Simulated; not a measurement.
# Ni2Al4O8, r2SCAN: a self-consistent calculation at fixed positions

Program: an electronic-structure code (development build), plane waves with its own PAW datasets. The cell is a known structure type with other elements put in, at an estimated volume. It was generated, and needn't be a real material.

## Input

Lengths are in Å, energies in eV and positions fractional. Keys for the starting density, mixing and convergence are left out.

```yaml
crystal:
  lattice:
    - [0.0, 4.0283017, 4.0283017]
    - [4.0283017, 0.0, 4.0283017]
    - [4.0283017, 4.0283017, 0.0]
  atoms:
    - { symbol: Ni, position: [0.125, 0.125, 0.125] }
    - { symbol: Ni, position: [0.875, 0.875, 0.875] }
    - { symbol: Al, position: [0.5, 0.5, 0.5] }
    - { symbol: Al, position: [0.0, 0.5, 0.5] }
    - { symbol: Al, position: [0.5, 0.5, 0.0] }
    - { symbol: Al, position: [0.5, 0.0, 0.5] }
    - { symbol: O, position: [0.2643, 0.2643, 0.2643] }
    - { symbol: O, position: [0.2929, 0.7357, 0.7357] }
    - { symbol: O, position: [0.2643, 0.2643, 0.7071] }
    - { symbol: O, position: [0.7357, 0.2929, 0.7357] }
    - { symbol: O, position: [0.7071, 0.2643, 0.2643] }
    - { symbol: O, position: [0.7357, 0.7357, 0.7357] }
    - { symbol: O, position: [0.2643, 0.7071, 0.2643] }
    - { symbol: O, position: [0.7357, 0.7357, 0.2929] }
kpoints:
  mp_grid: { grid: [4, 4, 4], shift: [0.0, 0.0, 0.0] }
magnetization:
  spin_polarized: false
scf:
  occupations: { method: fermi_dirac }
  lower_state_search: "off"
hamiltonian:
  pseudopotentials: { kind: paw }
  xc: r2scan
basis:
  ecutwfc: 500
```

## Result

- Free energy: -18414.1997 eV per cell, -1315.3000 eV per atom (its zero depends on the PAW datasets)
- Energy extrapolated to zero smearing: -18413.9719 eV per cell
- Valence electrons: 96
- k-points at the start of the run: 8
- Spin: not polarised

Electrons near each atom are the smooth valence density's integral over a sphere (radii in Å: Ni 1.38, Al 1.40, O 0.95). The spheres may overlap, only waves up to 11 Å⁻¹ are summed, and the values aren't ionic charges.

| Atom | Electrons |
|---|---|
| Ni 1 | 17.84 |
| Ni 2 | 17.84 |
| Al 3 | 3.89 |
| Al 4 | 3.89 |
| Al 5 | 3.89 |
| Al 6 | 3.89 |
| O 7 | 5.89 |
| O 8 | 5.89 |
| O 9 | 5.89 |
| O 10 | 5.89 |
| O 11 | 5.89 |
| O 12 | 5.89 |
| O 13 | 5.89 |
| O 14 | 5.89 |

Long-wave Fourier components of the smooth valence density, as its integral over the cell times exp(-iG·r), in electrons:

| h k l | d, Å | Re | Im |
|---|---|---|---|
| 0 0 1 | 4.652 | 13.6 | 0.00 |
| 0 1 0 | 4.652 | 13.6 | 0.00 |
| 1 0 0 | 4.652 | 13.6 | 0.00 |
| 1 1 1 | 4.652 | -13.6 | 0.00 |
| 1 2 1 | 2.848 | -27.5 | 0.00 |
| 2 1 1 | 2.848 | -27.5 | 0.00 |
| 0 1 -1 | 2.848 | 27.5 | 0.00 |
| 1 0 -1 | 2.848 | 27.5 | 0.00 |
| 1 1 2 | 2.848 | -27.5 | 0.00 |
| 1 -1 0 | 2.848 | 27.5 | 0.00 |
| 0 1 2 | 2.429 | -15.8 | 0.00 |
| 0 2 1 | 2.429 | -15.8 | 0.00 |
| 1 0 2 | 2.429 | -15.8 | 0.00 |
| 1 1 -1 | 2.429 | 15.8 | 0.00 |

This state isn't known to be the ground state.
